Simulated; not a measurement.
# K4Pb2Cd2, PBE: a self-consistent calculation at fixed positions

Program: an electronic-structure code (development build), plane waves with its own PAW datasets. The cell is strained, with displaced atoms. It was generated, and needn't be a real material.

## Input

Lengths are in Å, energies in eV and positions fractional. Keys for the starting density, mixing and convergence are left out.

```yaml
crystal:
  lattice:
    - [-6.556921, -0.063246, 0.068184]
    - [-0.099953, -4.246487, 5.387047]
    - [-0.01571, 4.074985, 5.252381]
  atoms:
    - { symbol: K, position: [0.763779, 0.316045, 0.01525] }
    - { symbol: K, position: [0.2592, 0.023398, 0.323065] }
    - { symbol: K, position: [0.73732, 0.956603, 0.712623] }
    - { symbol: K, position: [0.248235, 0.653433, 0.962996] }
    - { symbol: Pb, position: [0.752162, 0.817, 0.202277] }
    - { symbol: Pb, position: [0.257759, 0.216724, 0.760308] }
    - { symbol: Cd, position: [0.004581, 0.526335, 0.517801] }
    - { symbol: Cd, position: [0.526697, 0.487007, 0.467687] }
kpoints:
  mp_grid: { grid: [3, 3, 3], shift: [0.0, 0.0, 0.0] }
magnetization:
  spin_polarized: false
scf:
  occupations: { method: fermi_dirac }
  lower_state_search: "off"
hamiltonian:
  pseudopotentials: { kind: paw }
  xc: pbe
basis:
  ecutwfc: 420
```

## Result

- Free energy: -46473.9071 eV per cell, -5809.2384 eV per atom (its zero depends on the PAW datasets)
- Energy extrapolated to zero smearing: -46473.8702 eV per cell
- Valence electrons: 104
- k-points at the start of the run: 14
- Spin: not polarised

Electrons near each atom are the smooth valence density's integral over a sphere (radii in Å: K 1.40, Pb 1.40, Cd 1.40). The spheres may overlap, only waves up to 11 Å⁻¹ are summed, and the values aren't ionic charges.

| Atom | Electrons |
|---|---|
| K 1 | 7.85 |
| K 2 | 7.84 |
| K 3 | 7.86 |
| K 4 | 7.84 |
| Pb 5 | 12.10 |
| Pb 6 | 12.10 |
| Cd 7 | 18.71 |
| Cd 8 | 18.69 |

Long-wave Fourier components of the smooth valence density, as its integral over the cell times exp(-iG·r), in electrons:

| h k l | d, Å | Re | Im |
|---|---|---|---|
| 0 1 0 | 6.655 | -21.1 | 0.95 |
| 1 0 0 | 6.555 | -0.49 | 2.49 |
| 0 0 1 | 6.452 | -21.6 | 0.46 |
| 0 1 1 | 5.317 | 39.6 | -0.70 |
| 1 1 0 | 4.738 | -12.4 | 5.03 |
| 1 -1 0 | 4.605 | 9.60 | -3.43 |
| 1 0 -1 | 4.604 | -10.5 | -2.61 |
| 1 0 1 | 4.593 | 11.4 | 6.04 |
| 1 1 1 | 4.172 | 0.77 | -5.14 |
| 0 1 -1 | 4.159 | 8.67 | 0.70 |
| 1 -1 -1 | 4.088 | -0.70 | 13.6 |
| 1 1 -1 | 3.542 | 14.6 | 7.07 |
| 1 -1 1 | 3.481 | -13.5 | 5.18 |
| 0 2 0 | 3.328 | 19.0 | 0.65 |

This state isn't known to be the ground state.
